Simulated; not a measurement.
# NiRh2Se4, r2SCAN: a self-consistent calculation at fixed positions

Program: an electronic-structure code (development build), plane waves with its own PAW datasets. The cell is strained, with displaced atoms. It was generated, and needn't be a real material.

## Input

Lengths are in Å, energies in eV and positions fractional. Keys for the starting density, mixing and convergence are left out.

```yaml
crystal:
  lattice:
    - [-0.056667, 3.619526, 0.002967]
    - [6.257028, -0.097555, -0.069204]
    - [-2.88609, 1.850845, -5.345292]
  atoms:
    - { symbol: Ni, position: [0.975187, 0.031454, 0.989927] }
    - { symbol: Rh, position: [0.236372, 0.730938, 0.512342] }
    - { symbol: Rh, position: [0.71089, 0.302986, 0.568763] }
    - { symbol: Se, position: [0.356349, 0.982642, 0.309035] }
    - { symbol: Se, position: [0.651657, 0.062428, 0.758429] }
    - { symbol: Se, position: [0.818032, 0.442044, 0.289623] }
    - { symbol: Se, position: [0.119234, 0.544623, 0.812436] }
kpoints:
  mp_grid: { grid: [5, 3, 4], shift: [0.5, 0.0, 0.5] }
magnetization:
  spin_polarized: false
scf:
  occupations: { method: fermi_dirac }
  lower_state_search: "off"
hamiltonian:
  pseudopotentials: { kind: paw }
  xc: r2scan
basis:
  ecutwfc: 500
```

## Result

- Free energy: -40590.0088 eV per cell, -5798.5727 eV per atom (its zero depends on the PAW datasets)
- Energy extrapolated to zero smearing: -40589.9453 eV per cell
- Valence electrons: 116
- k-points at the start of the run: 30
- Spin: not polarised

Electrons near each atom are the smooth valence density's integral over a sphere (radii in Å: Ni 1.38, Rh 1.40, Se 1.40). The spheres may overlap, only waves up to 11 Å⁻¹ are summed, and the values aren't ionic charges.

| Atom | Electrons |
|---|---|
| Ni 1 | 17.78 |
| Rh 2 | 16.47 |
| Rh 3 | 16.83 |
| Se 4 | 15.13 |
| Se 5 | 15.40 |
| Se 6 | 15.41 |
| Se 7 | 15.21 |

Long-wave Fourier components of the smooth valence density, as the integral over the cell of the density times exp(-iG·r), in electrons:

| h k l | d, Å | Re | Im |
|---|---|---|---|
| 0 1 0 | 5.549 | 9.83 | -7.43 |
| 0 0 1 | 5.378 | -13.8 | 8.52 |
| 0 1 -1 | 5.262 | 12.5 | -2.32 |
| 1 0 0 | 3.430 | 11.7 | 4.96 |
| 1 0 1 | 3.428 | 15.7 | 4.75 |
| 0 1 1 | 3.195 | 15.8 | -3.36 |
| 1 -1 1 | 3.174 | 9.69 | 9.54 |
| 0 2 -1 | 3.122 | 9.02 | -9.08 |
| 1 1 0 | 3.089 | 20.7 | 0.55 |
| 0 1 -2 | 3.030 | 14.5 | 5.07 |
| 0 2 0 | 2.775 | 28.2 | -4.93 |
| 1 -1 0 | 2.772 | -38.5 | -5.03 |
| 1 1 1 | 2.713 | -40.9 | 11.9 |
| 1 -1 2 | 2.696 | 23.4 | -1.93 |

This state isn't known to be the ground state. Spin polarisation was switched off, and a magnetic state may lie much lower.
